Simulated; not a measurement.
# Ga3InI, revPBE: a self-consistent calculation at fixed positions

Program: an electronic-structure code (development build), plane waves with its own PAW datasets. The cell is a known structure type with other elements put in, at an estimated volume. It was generated, and needn't be a real material.

## Input

Lengths are in Å, energies in eV and positions fractional. Keys for the starting density, mixing and convergence are left out.

```yaml
crystal:
  lattice:
    - [4.896722, 0.0, 0.0]
    - [0.0, 4.896722, 0.0]
    - [0.0, 0.0, 4.896722]
  atoms:
    - { symbol: Ga, position: [0.5, 0.5, 0.0] }
    - { symbol: Ga, position: [0.0, 0.5, 0.5] }
    - { symbol: Ga, position: [0.5, 0.0, 0.5] }
    - { symbol: In, position: [0.0, 0.0, 0.0] }
    - { symbol: I, position: [0.5, 0.5, 0.5] }
kpoints:
  mp_grid: { grid: [4, 4, 4], shift: [0.0, 0.0, 0.0] }
magnetization:
  spin_polarized: false
scf:
  occupations: { method: fermi_dirac }
  lower_state_search: "off"
hamiltonian:
  pseudopotentials: { kind: paw }
  xc: revpbe
basis:
  ecutwfc: 420
```

## Result

- Free energy: -24477.8859 eV per cell, -4895.5772 eV per atom (its zero depends on the PAW datasets)
- Energy extrapolated to zero smearing: -24477.8338 eV per cell
- Valence electrons: 69
- k-points at the start of the run: 10
- Spin: not polarised

Electrons near each atom are the smooth valence density's integral over a sphere (radii in Å: Ga 1.40, In 1.40, I 1.40). The spheres may overlap, only waves up to 11 Å⁻¹ are summed, and the values aren't ionic charges.

| Atom | Electrons |
|---|---|
| Ga 1 | 12.06 |
| Ga 2 | 12.06 |
| Ga 3 | 12.06 |
| In 4 | 11.26 |
| I 5 | 15.68 |

Long-wave Fourier components of the smooth valence density, as its integral over the cell times exp(-iG·r), in electrons:

| h k l | d, Å | Re | Im |
|---|---|---|---|
| 0 0 1 | 4.897 | -14.2 | 0.00 |
| 0 1 0 | 4.897 | -14.2 | 0.00 |
| 1 0 0 | 4.897 | -14.2 | 0.00 |
| 0 1 1 | 3.462 | 9.89 | 0.00 |
| 0 1 -1 | 3.462 | 9.89 | 0.00 |
| 1 0 1 | 3.462 | 9.89 | 0.00 |
| 1 0 -1 | 3.462 | 9.89 | 0.00 |
| 1 1 0 | 3.462 | 9.89 | 0.00 |
| 1 -1 0 | 3.462 | 9.89 | 0.00 |
| 1 1 1 | 2.827 | 23.8 | 0.00 |
| 1 1 -1 | 2.827 | 23.8 | 0.00 |
| 1 -1 1 | 2.827 | 23.8 | 0.00 |
| 1 -1 -1 | 2.827 | 23.8 | 0.00 |
| 0 0 2 | 2.448 | 38.5 | 0.00 |

This state isn't known to be the ground state.
